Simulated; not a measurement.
# Cd2Cr4O8, PBE +U: a self-consistent calculation at fixed positions

Program: an electronic-structure code (development build), plane waves with its own PAW datasets. The cell is a known structure type with other elements put in, at an estimated volume. It was generated, and needn't be a real material.

## Input

Lengths are in Å, energies in eV and positions fractional. Keys for the starting density, mixing and convergence are left out.

```yaml
crystal:
  lattice:
    - [0.0, 4.373194, 4.373194]
    - [4.373194, 0.0, 4.373194]
    - [4.373194, 4.373194, 0.0]
  atoms:
    - { symbol: Cd, position: [0.125, 0.125, 0.125] }
    - { symbol: Cd, position: [0.875, 0.875, 0.875] }
    - { symbol: Cr, position: [0.5, 0.5, 0.5], spin: 3.0 }
    - { symbol: Cr, position: [0.0, 0.5, 0.5], spin: 3.0 }
    - { symbol: Cr, position: [0.5, 0.5, 0.0], spin: -3.0 }
    - { symbol: Cr, position: [0.5, 0.0, 0.5], spin: -3.0 }
    - { symbol: O, position: [0.2662, 0.2662, 0.2662] }
    - { symbol: O, position: [0.2986, 0.7338, 0.7338] }
    - { symbol: O, position: [0.2662, 0.2662, 0.7014] }
    - { symbol: O, position: [0.7338, 0.2986, 0.7338] }
    - { symbol: O, position: [0.7014, 0.2662, 0.2662] }
    - { symbol: O, position: [0.7338, 0.7338, 0.7338] }
    - { symbol: O, position: [0.2662, 0.7014, 0.2662] }
    - { symbol: O, position: [0.7338, 0.7338, 0.2986] }
kpoints:
  mp_grid: { grid: [4, 4, 4], shift: [0.0, 0.0, 0.0] }
magnetization:
  spin_polarized: true
scf:
  occupations: { method: fermi_dirac }
hamiltonian:
  pseudopotentials: { kind: paw }
  xc: pbe
  hubbard:
    projectors: all-electron-ortho-atomic
    sites:
      - { species: Cr, l: d, u_eff: 3.68 }
      - { species: O, l: p, u_eff: 5.35 }
basis:
  ecutwfc: 420
```

## Result

- Free energy: -34540.5728 eV per cell, -2467.1838 eV per atom (its zero depends on the PAW datasets)
- Energy extrapolated to zero smearing: -34540.5728 eV per cell
- Valence electrons: 144
- k-points at the start of the run: 18
- Spin: collinear
- Total spin moment of the cell: about 0.0 μB

Electrons near each atom are the smooth valence density's integral over a sphere (radii in Å: Cd 1.40, Cr 1.40, O 0.95). The spheres may overlap, only waves up to 11 Å⁻¹ are summed, and the values aren't ionic charges. The spin moments are the program's own, from other spheres that don't overlap.

| Atom | Electrons | Spin moment, μB |
|---|---|---|
| Cd 1 | 18.85 | 0.00 |
| Cd 2 | 18.85 | 0.00 |
| Cr 3 | 13.51 | 2.58 |
| Cr 4 | 13.51 | 2.58 |
| Cr 5 | 13.51 | -2.58 |
| Cr 6 | 13.51 | -2.58 |
| O 7 | 5.79 | 0.02 |
| O 8 | 5.79 | 0.02 |
| O 9 | 5.79 | -0.02 |
| O 10 | 5.79 | -0.02 |
| O 11 | 5.79 | 0.02 |
| O 12 | 5.79 | 0.02 |
| O 13 | 5.79 | -0.02 |
| O 14 | 5.79 | -0.02 |

Long-wave Fourier components of the smooth valence density, as its integral over the cell times exp(-iG·r), in electrons:

| h k l | d, Å | Re | Im |
|---|---|---|---|
| 0 0 1 | 5.050 | -6.02 | 0.00 |
| 0 1 0 | 5.050 | -6.02 | 0.00 |
| 1 0 0 | 5.050 | -6.02 | 0.00 |
| 1 1 1 | 5.050 | 6.02 | 0.00 |
| 0 1 -1 | 3.092 | 28.9 | 0.00 |
| 1 0 -1 | 3.092 | 28.9 | 0.00 |
| 1 1 2 | 3.092 | -28.9 | 0.00 |
| 1 2 1 | 3.092 | -28.9 | 0.00 |
| 1 -1 0 | 3.092 | 28.9 | 0.00 |
| 2 1 1 | 3.092 | -28.9 | 0.00 |
| 0 1 2 | 2.637 | -32.4 | 0.00 |
| 0 2 1 | 2.637 | -32.4 | 0.00 |
| 1 0 2 | 2.637 | -32.4 | 0.00 |
| 1 1 -1 | 2.637 | 32.4 | 0.00 |

This state isn't known to be the ground state.
